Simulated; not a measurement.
# Al8C3N4, r2SCAN: a self-consistent calculation at fixed positions

Program: an electronic-structure code (development build), plane waves with its own PAW datasets. The cell matches entry 2311039 of the Crystallography Open Database, at 0.985 times its volume per atom.

## Input

Lengths are in Å, energies in eV and positions fractional. Keys for the starting density, mixing and convergence are left out.

```yaml
crystal:
  lattice:
    - [3.19525, 0.0, 0.0]
    - [-1.597625, 2.76717, 0.0]
    - [0.0, -1.844777, 18.269946]
  atoms:
    - { symbol: Al, position: [0.6852, 0.3704, 0.0556] }
    - { symbol: Al, position: [0.2268, 0.4536, 0.6804] }
    - { symbol: C, position: [0.1898, 0.3796, 0.5694] }
    - { symbol: Al, position: [0.9365, 0.873, 0.8095] }
    - { symbol: Al, position: [0.0633, 0.1266, 0.1899] }
    - { symbol: "N", position: [0.7212, 0.4424, 0.1636] }
    - { symbol: Al, position: [0.8522, 0.7044, 0.5566] }
    - { symbol: C, position: [0.8112, 0.6224, 0.4336] }
    - { symbol: Al, position: [0.315, 0.63, 0.945] }
    - { symbol: "N", position: [0.2788, 0.5576, 0.8364] }
    - { symbol: Al, position: [0.1494, 0.2988, 0.4482] }
    - { symbol: "N", position: [0.0993, 0.1986, 0.2979] }
    - { symbol: C, position: [0.0, 0.0, 0.0] }
    - { symbol: "N", position: [0.9005, 0.801, 0.7015] }
    - { symbol: Al, position: [0.7752, 0.5504, 0.3256] }
kpoints:
  mp_grid: { grid: [6, 6, 1], shift: [0.0, 0.0, 0.5] }
magnetization:
  spin_polarized: false
scf:
  occupations: { method: methfessel_paxton, width: 0.0325 }
  lower_state_search: "off"
hamiltonian:
  pseudopotentials: { kind: paw }
  xc: r2scan
basis:
  ecutwfc: 500
```

## Result

- Free energy: -6628.9318 eV per cell, -441.9288 eV per atom (its zero depends on the PAW datasets)
- Energy extrapolated to zero smearing: -6628.9312 eV per cell
- Valence electrons: 56
- k-points at the start of the run: 13
- Spin: not polarised

Electrons near each atom are the smooth valence density's integral over a sphere (radii in Å: Al 1.40, C 1.06, N 1.02). The spheres may overlap, only waves up to 11 Å⁻¹ are summed, and the values aren't ionic charges.

| Atom | Electrons |
|---|---|
| Al 1 | 2.72 |
| Al 2 | 3.33 |
| C 3 | 4.27 |
| Al 4 | 3.22 |
| Al 5 | 3.20 |
| N 6 | 5.13 |
| Al 7 | 3.46 |
| C 8 | 4.28 |
| Al 9 | 2.72 |
| N 10 | 5.13 |
| Al 11 | 3.45 |
| N 12 | 5.15 |
| C 13 | 4.02 |
| N 14 | 5.18 |
| Al 15 | 3.24 |

Long-wave Fourier components of the smooth valence density, as its integral over the cell times exp(-iG·r), in electrons:

| h k l | d, Å | Re | Im |
|---|---|---|---|
| 0 0 1 | 18.270 | -1.64 | 0.18 |
| 0 0 2 | 9.135 | -2.47 | -0.16 |
| 0 0 3 | 6.090 | -0.14 | -0.02 |
| 0 0 4 | 4.567 | 1.18 | 0.05 |
| 0 0 5 | 3.654 | 1.97 | -0.11 |
| 0 0 6 | 3.045 | 7.51 | 0.26 |
| 0 1 -1 | 2.764 | 9.19 | 0.00 |
| 1 0 0 | 2.764 | 9.17 | 0.00 |
| 1 -1 0 | 2.764 | 9.17 | 0.00 |
| 0 1 0 | 2.753 | -6.07 | 0.03 |
| 1 0 -1 | 2.753 | -6.09 | -0.03 |
| 1 -1 1 | 2.753 | -6.09 | 0.03 |
| 0 1 -2 | 2.712 | 2.03 | 0.01 |
| 1 0 1 | 2.712 | 2.01 | -0.01 |

This state isn't known to be the ground state.
